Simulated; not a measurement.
# Br2Gd2, a composed functional: a self-consistent calculation at fixed positions

Program: an electronic-structure code (development build), plane waves with its own PAW datasets. The cell is a known structure type with other elements put in, at an estimated volume. It was generated, and needn't be a real material.

## Input

Lengths are in Å, energies in eV and positions fractional. Keys for the starting density, mixing and convergence are left out.

```yaml
crystal:
  lattice:
    - [3.78545154, 0.0, 0.0]
    - [-1.89272627, 3.2783013, 0.0]
    - [-1.89272627, 1.09276677, 9.70432672]
  atoms:
    - { symbol: Br, position: [0.3914, 0.6086, 0.1742] }
    - { symbol: Br, position: [0.6086, 0.3914, 0.8258] }
    - { symbol: Gd, position: [0.2137, 0.7863, 0.6411] }
    - { symbol: Gd, position: [0.7863, 0.2137, 0.3589] }
kpoints:
  mp_grid: { grid: [6, 6, 2], shift: [0.0, 0.0, 0.5] }
magnetization:
  spin_polarized: false
scf:
  occupations: { method: fermi_dirac }
  lower_state_search: "off"
hamiltonian:
  pseudopotentials: { kind: paw }
  xc:
    exchange: { pbe: { weight: 1.0, kappa: 0.737, mu: 0.1124 } }
    correlation: { pbe: { weight: 1.0, beta: 0.0721 } }
basis:
  ecutwfc: 420
```

## Result

- Free energy: -23830.9751 eV per cell, -5957.7438 eV per atom (its zero depends on the PAW datasets)
- Energy extrapolated to zero smearing: -23830.1444 eV per cell
- Valence electrons: 50
- k-points at the start of the run: 21
- Spin: not polarised

Electrons near each atom are the smooth valence density's integral over a sphere (radii in Å: Br 1.40, Gd 1.40). The spheres may overlap, only waves up to 11 Å⁻¹ are summed, and the values aren't ionic charges.

| Atom | Electrons |
|---|---|
| Br 1 | 6.15 |
| Br 2 | 6.15 |
| Gd 3 | 15.90 |
| Gd 4 | 15.90 |

Long-wave Fourier components of the smooth valence density, as its integral over the cell times exp(-iG·r), in electrons:

| h k l | d, Å | Re | Im |
|---|---|---|---|
| 0 0 1 | 9.704 | -15.4 | 0.00 |
| 0 0 2 | 4.852 | -11.3 | 0.00 |
| 0 1 0 | 3.258 | -0.07 | 0.00 |
| 1 0 0 | 3.258 | -0.07 | 0.00 |
| 1 -1 -1 | 3.258 | -0.07 | 0.00 |
| 0 0 3 | 3.235 | 13.3 | 0.00 |
| 0 1 1 | 3.198 | -18.5 | 0.00 |
| 1 -1 0 | 3.198 | -18.5 | 0.00 |
| 1 0 -1 | 3.198 | -18.5 | 0.00 |
| 0 1 -1 | 2.989 | 7.75 | 0.00 |
| 1 0 1 | 2.989 | 7.75 | 0.00 |
| 1 -1 -2 | 2.989 | 7.75 | 0.00 |
| 0 1 2 | 2.857 | 23.3 | 0.00 |
| 1 0 -2 | 2.857 | 23.3 | 0.00 |

This state isn't known to be the ground state.
